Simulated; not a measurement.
# Ba2Na2O6B2, r2SCAN: a self-consistent calculation at fixed positions

Program: an electronic-structure code (development build), plane waves with its own PAW datasets. The cell is strained, with displaced atoms. It was generated, and needn't be a real material.

## Input

Lengths are in Å, energies in eV and positions fractional. Keys for the starting density, mixing and convergence are left out.

```yaml
crystal:
  lattice:
    - [4.734716, 2.763843, -0.0016]
    - [4.73485, -2.764075, -0.005395]
    - [0.946006, -0.004192, -6.035185]
  atoms:
    - { symbol: Ba, position: [0.665659, 0.677132, 0.263847] }
    - { symbol: Ba, position: [0.338077, 0.325328, 0.751305] }
    - { symbol: Na, position: [0.013887, 0.986605, 0.992212] }
    - { symbol: Na, position: [0.986329, 0.002151, 0.525576] }
    - { symbol: O, position: [0.805067, 0.797642, 0.816214] }
    - { symbol: O, position: [0.214273, 0.198891, 0.170795] }
    - { symbol: O, position: [0.812484, 0.389329, 0.710639] }
    - { symbol: O, position: [0.609217, 0.182809, 0.282841] }
    - { symbol: O, position: [0.186994, 0.604539, 0.288072] }
    - { symbol: O, position: [0.404984, 0.817488, 0.715042] }
    - { symbol: B, position: [0.661474, 0.679498, 0.727177] }
    - { symbol: B, position: [0.342727, 0.338763, 0.248385] }
kpoints:
  mp_grid: { grid: [4, 4, 3], shift: [0.5, 0.5, 0.5] }
magnetization:
  spin_polarized: false
scf:
  occupations: { method: fermi_dirac }
  lower_state_search: "off"
hamiltonian:
  pseudopotentials: { kind: paw }
  xc: r2scan
basis:
  ecutwfc: 500
```

## Result

- Free energy: -18646.9692 eV per cell, -1553.9141 eV per atom (its zero depends on the PAW datasets)
- Energy extrapolated to zero smearing: -18646.9692 eV per cell
- Valence electrons: 80
- k-points at the start of the run: 24
- Spin: not polarised

Electrons near each atom are the smooth valence density's integral over a sphere (radii in Å: Ba 1.40, Na 1.40, O 0.95, B 1.15). The spheres may overlap, only waves up to 11 Å⁻¹ are summed, and the values aren't ionic charges.

| Atom | Electrons |
|---|---|
| Ba 1 | 7.40 |
| Ba 2 | 7.41 |
| Na 3 | 8.41 |
| Na 4 | 8.45 |
| O 5 | 5.86 |
| O 6 | 5.86 |
| O 7 | 5.88 |
| O 8 | 5.95 |
| O 9 | 5.94 |
| O 10 | 6.04 |
| B 11 | 5.86 |
| B 12 | 5.85 |

Long-wave Fourier components of the smooth valence density, as its integral over the cell times exp(-iG·r), in electrons:

| h k l | d, Å | Re | Im |
|---|---|---|---|
| 0 0 1 | 6.035 | -0.91 | 1.86 |
| 1 0 0 | 4.759 | 5.47 | 0.34 |
| 0 1 0 | 4.759 | 7.30 | 0.50 |
| 1 1 0 | 4.677 | 3.30 | 1.20 |
| 1 1 1 | 4.011 | 3.82 | 1.52 |
| 0 1 1 | 3.892 | -2.83 | 1.41 |
| 1 0 1 | 3.887 | -3.86 | -0.63 |
| 1 0 -1 | 3.603 | 9.02 | -4.05 |
| 0 1 -1 | 3.599 | 8.71 | -1.90 |
| 1 1 -1 | 3.446 | -13.3 | -1.20 |
| 0 0 2 | 3.017 | -18.6 | -1.82 |
| 1 -1 0 | 2.764 | 13.9 | -0.53 |
| 1 1 2 | 2.737 | 6.03 | -1.32 |
| 2 1 0 | 2.716 | 15.7 | 1.64 |

This state isn't known to be the ground state.
